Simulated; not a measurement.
# Ba2Ti2O6, r2SCAN: a self-consistent calculation at fixed positions

Program: an electronic-structure code (development build), plane waves with its own PAW datasets. The cell matches entry 9016624 of the Crystallography Open Database, at 1.033 times its volume per atom.

## Input

Lengths are in Å, energies in eV and positions fractional. Keys for the starting density, mixing and convergence are left out.

```yaml
crystal:
  lattice:
    - [4.04734491, 0.0, 0.0]
    - [0.01158348, 4.04732469, 0.0]
    - [0.02316696, 0.02310631, 8.09462917]
  atoms:
    - { symbol: Ba, position: [0.0, 0.0, 0.0] }
    - { symbol: Ba, position: [0.0, 0.0, 0.5] }
    - { symbol: Ti, position: [0.4893, 0.4893, 0.24465] }
    - { symbol: Ti, position: [0.4893, 0.4893, 0.74465] }
    - { symbol: O, position: [0.5113, 0.5113, 0.01] }
    - { symbol: O, position: [0.5113, 0.5113, 0.51] }
    - { symbol: O, position: [0.02, 0.5113, 0.25565] }
    - { symbol: O, position: [0.02, 0.5113, 0.75565] }
    - { symbol: O, position: [0.5113, 0.02, 0.25565] }
    - { symbol: O, position: [0.5113, 0.02, 0.75565] }
kpoints:
  mp_grid: { grid: [5, 5, 3], shift: [0.0, 0.0, 0.5] }
magnetization:
  spin_polarized: true
scf:
  occupations: { method: fermi_dirac, width: 0.0169 }
hamiltonian:
  pseudopotentials: { kind: paw }
  xc: r2scan
basis:
  ecutwfc: 500
```

## Result

- Free energy: -20367.6297 eV per cell, -2036.7630 eV per atom (its zero depends on the PAW datasets)
- Energy extrapolated to zero smearing: -20367.6297 eV per cell
- Valence electrons: 80
- k-points at the start of the run: 24
- Spin: collinear, with every site's spin moment under 0.01 μB

Electrons near each atom are the smooth valence density's integral over a sphere (radii in Å: Ba 1.40, Ti 1.40, O 0.95). The spheres may overlap, only waves up to 11 Å⁻¹ are summed, and the values aren't ionic charges.

| Atom | Electrons |
|---|---|
| Ba 1 | 7.41 |
| Ba 2 | 7.41 |
| Ti 3 | 11.67 |
| Ti 4 | 11.67 |
| O 5 | 5.73 |
| O 6 | 5.73 |
| O 7 | 5.73 |
| O 8 | 5.73 |
| O 9 | 5.73 |
| O 10 | 5.73 |

Long-wave Fourier components of the smooth valence density, as its integral over the cell times exp(-iG·r), in electrons:

| h k l | d, Å | Re | Im |
|---|---|---|---|
| 0 0 2 | 4.047 | -17.1 | -1.03 |
| 0 1 0 | 4.047 | -17.1 | -1.03 |
| 1 0 0 | 4.047 | -17.1 | -1.03 |
| 0 1 2 | 2.866 | 11.3 | 4.15 |
| 1 0 2 | 2.866 | 11.3 | 4.15 |
| 1 1 0 | 2.866 | 11.3 | 4.15 |
| 0 1 -2 | 2.858 | 11.1 | 0.00 |
| 1 0 -2 | 2.858 | 11.1 | 0.00 |
| 1 -1 0 | 2.858 | 11.1 | 0.00 |
| 1 1 2 | 2.343 | 13.9 | -8.31 |
| 1 -1 2 | 2.334 | 14.3 | -2.78 |
| 1 -1 -2 | 2.334 | 14.3 | 2.78 |
| 1 1 -2 | 2.334 | 14.3 | -2.78 |
| 0 0 4 | 2.024 | 29.8 | -2.06 |

This state isn't known to be the ground state.
